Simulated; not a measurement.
# Hg4Si2P4, r2SCAN: a self-consistent calculation at fixed positions

Program: an electronic-structure code (development build), plane waves with its own PAW datasets. The cell is a known structure type with other elements put in, at an estimated volume. It was generated, and needn't be a real material.

## Input

Lengths are in Å, energies in eV and positions fractional. Keys for the starting density, mixing and convergence are left out.

```yaml
crystal:
  lattice:
    - [0.0, 0.0, 5.54081]
    - [6.316577, -3.336469, 2.770405]
    - [6.316577, 3.336469, -2.770405]
  atoms:
    - { symbol: Hg, position: [0.3364, 0.0147, 0.6875] }
    - { symbol: Hg, position: [0.6636, 0.9853, 0.3125] }
    - { symbol: Hg, position: [0.1636, 0.6875, 0.0147] }
    - { symbol: Hg, position: [0.8364, 0.3125, 0.9853] }
    - { symbol: Si, position: [0.25, 0.5, 0.5] }
    - { symbol: Si, position: [0.75, 0.5, 0.5] }
    - { symbol: P, position: [0.348, 0.7393, 0.4353] }
    - { symbol: P, position: [0.652, 0.2607, 0.5647] }
    - { symbol: P, position: [0.152, 0.4353, 0.7393] }
    - { symbol: P, position: [0.848, 0.5647, 0.2607] }
kpoints:
  mp_grid: { grid: [4, 3, 3], shift: [0.5, 0.0, 0.0] }
magnetization:
  spin_polarized: false
scf:
  occupations: { method: fermi_dirac }
  lower_state_search: "off"
hamiltonian:
  pseudopotentials: { kind: paw }
  xc: r2scan
basis:
  ecutwfc: 500
```

## Result

- Free energy: -59620.1175 eV per cell, -5962.0118 eV per atom (its zero depends on the PAW datasets)
- Energy extrapolated to zero smearing: -59620.0410 eV per cell
- Valence electrons: 108
- k-points at the start of the run: 12
- Spin: not polarised

Electrons near each atom are the smooth valence density's integral over a sphere (radii in Å: Hg 1.40, Si 1.40, P 1.39). The spheres may overlap, only waves up to 11 Å⁻¹ are summed, and the values aren't ionic charges.

| Atom | Electrons |
|---|---|
| Hg 1 | 18.46 |
| Hg 2 | 18.46 |
| Hg 3 | 18.46 |
| Hg 4 | 18.46 |
| Si 5 | 4.83 |
| Si 6 | 4.83 |
| P 7 | 4.90 |
| P 8 | 4.90 |
| P 9 | 4.90 |
| P 10 | 4.90 |

Long-wave Fourier components of the smooth valence density, as its integral over the cell times exp(-iG·r), in electrons:

| h k l | d, Å | Re | Im |
|---|---|---|---|
| 0 1 1 | 6.317 | -7.76 | 0.00 |
| 0 0 1 | 5.900 | 8.09 | 0.00 |
| 0 1 0 | 5.900 | 8.09 | 0.00 |
| 0 1 2 | 3.561 | -30.5 | 0.00 |
| 0 2 1 | 3.561 | -30.5 | 0.00 |
| 1 0 -2 | 3.534 | 39.2 | 0.00 |
| 1 1 1 | 3.534 | 39.2 | 0.00 |
| 1 2 0 | 3.534 | -39.2 | 0.00 |
| 1 -1 -1 | 3.534 | -39.2 | 0.00 |
| 0 1 -1 | 3.337 | -25.2 | 0.00 |
| 0 2 2 | 3.158 | -45.0 | 0.00 |
| 0 0 2 | 2.950 | 7.97 | 0.00 |
| 0 2 0 | 2.950 | 7.97 | 0.00 |
| 1 0 1 | 2.788 | 36.4 | 0.00 |

This state isn't known to be the ground state.
